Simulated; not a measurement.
# Cl10Sb2, a composed functional: a self-consistent calculation at fixed positions

Program: an electronic-structure code (development build), plane waves with its own PAW datasets. The cell is a slab in vacuum. It was generated, and needn't be a real material.

## Input

Lengths are in Å, energies in eV and positions fractional. Keys for the starting density, mixing and convergence are left out.

```yaml
crystal:
  lattice:
    - [7.52079, 0.0, 0.0]
    - [3.668851, -6.556239, 0.0]
    - [0.0, 0.0, 24.33635999]
  atoms:
    - { symbol: Cl, position: [0.383024, 0.329492, 0.34927163] }
    - { symbol: Cl, position: [0.665619, 0.632603, 0.52316039] }
    - { symbol: Cl, position: [0.322433, 0.340255, 0.49417388] }
    - { symbol: Cl, position: [0.627351, 0.689201, 0.65072838] }
    - { symbol: Sb, position: [0.35767, 0.315489, 0.57615036] }
    - { symbol: Sb, position: [0.634425, 0.656514, 0.41238412] }
    - { symbol: Cl, position: [0.102233, 0.150798, 0.58705289] }
    - { symbol: Cl, position: [0.318952, 0.854975, 0.43128052] }
    - { symbol: Cl, position: [0.197566, 0.650511, 0.58585011] }
    - { symbol: Cl, position: [0.781656, 0.84869, 0.41597484] }
    - { symbol: Cl, position: [0.64384, 0.178187, 0.59616852] }
    - { symbol: Cl, position: [0.840359, 0.289344, 0.42606636] }
kpoints:
  mp_grid: { grid: [3, 3, 1], shift: [0.5, 0.5, 0.0] }
magnetization:
  spin_polarized: false
scf:
  occupations: { method: fermi_dirac, width: 0.0103 }
  lower_state_search: "off"
hamiltonian:
  pseudopotentials: { kind: paw }
  xc: { exchange: { slater: 0.62, rpw86: 0.38 }, correlation: lda }
efield:
  axis: 3
  dipole_correction: true
  amplitude: 0.035
basis:
  ecutwfc: 420
```

## Result

- Free energy: -23568.3193 eV per cell, -1964.0266 eV per atom (its zero depends on the PAW datasets)
- Energy extrapolated to zero smearing: -23568.3090 eV per cell
- Valence electrons: 100
- k-points at the start of the run: 5
- Spin: not polarised

Electrons near each atom are the smooth valence density's integral over a sphere (radii in Å: Cl 1.28, Sb 1.40). The spheres may overlap, only waves up to 11 Å⁻¹ are summed, and the values aren't ionic charges.

| Atom | Electrons |
|---|---|
| Cl 1 | 5.96 |
| Cl 2 | 6.08 |
| Cl 3 | 6.45 |
| Cl 4 | 5.95 |
| Sb 5 | 14.03 |
| Sb 6 | 13.27 |
| Cl 7 | 6.00 |
| Cl 8 | 6.29 |
| Cl 9 | 6.23 |
| Cl 10 | 6.23 |
| Cl 11 | 6.51 |
| Cl 12 | 6.10 |

Long-wave Fourier components of the smooth valence density, as the integral over the cell of the density times exp(-iG·r), in electrons:

| h k l | d, Å | Re | Im |
|---|---|---|---|
| 0 0 1 | 24.336 | -83.6 | 1.39 |
| 0 0 2 | 12.168 | 43.7 | -2.15 |
| 0 0 3 | 8.112 | -1.06 | 1.99 |
| 1 0 0 | 6.563 | -26.1 | 0.65 |
| 0 1 0 | 6.556 | -16.6 | -2.90 |
| 1 1 0 | 6.484 | -9.36 | -2.71 |
| 1 0 1 | 6.337 | 27.3 | 1.19 |
| 1 0 -1 | 6.337 | 13.9 | -0.94 |
| 0 1 1 | 6.330 | 19.5 | 3.03 |
| 0 1 -1 | 6.330 | 7.90 | 2.56 |
| 1 1 1 | 6.266 | 2.19 | 2.78 |
| 1 1 -1 | 6.266 | 12.9 | 2.44 |
| 0 0 4 | 6.084 | -26.9 | -1.18 |
| 1 0 2 | 5.776 | -23.3 | -3.40 |

This state isn't known to be the ground state.
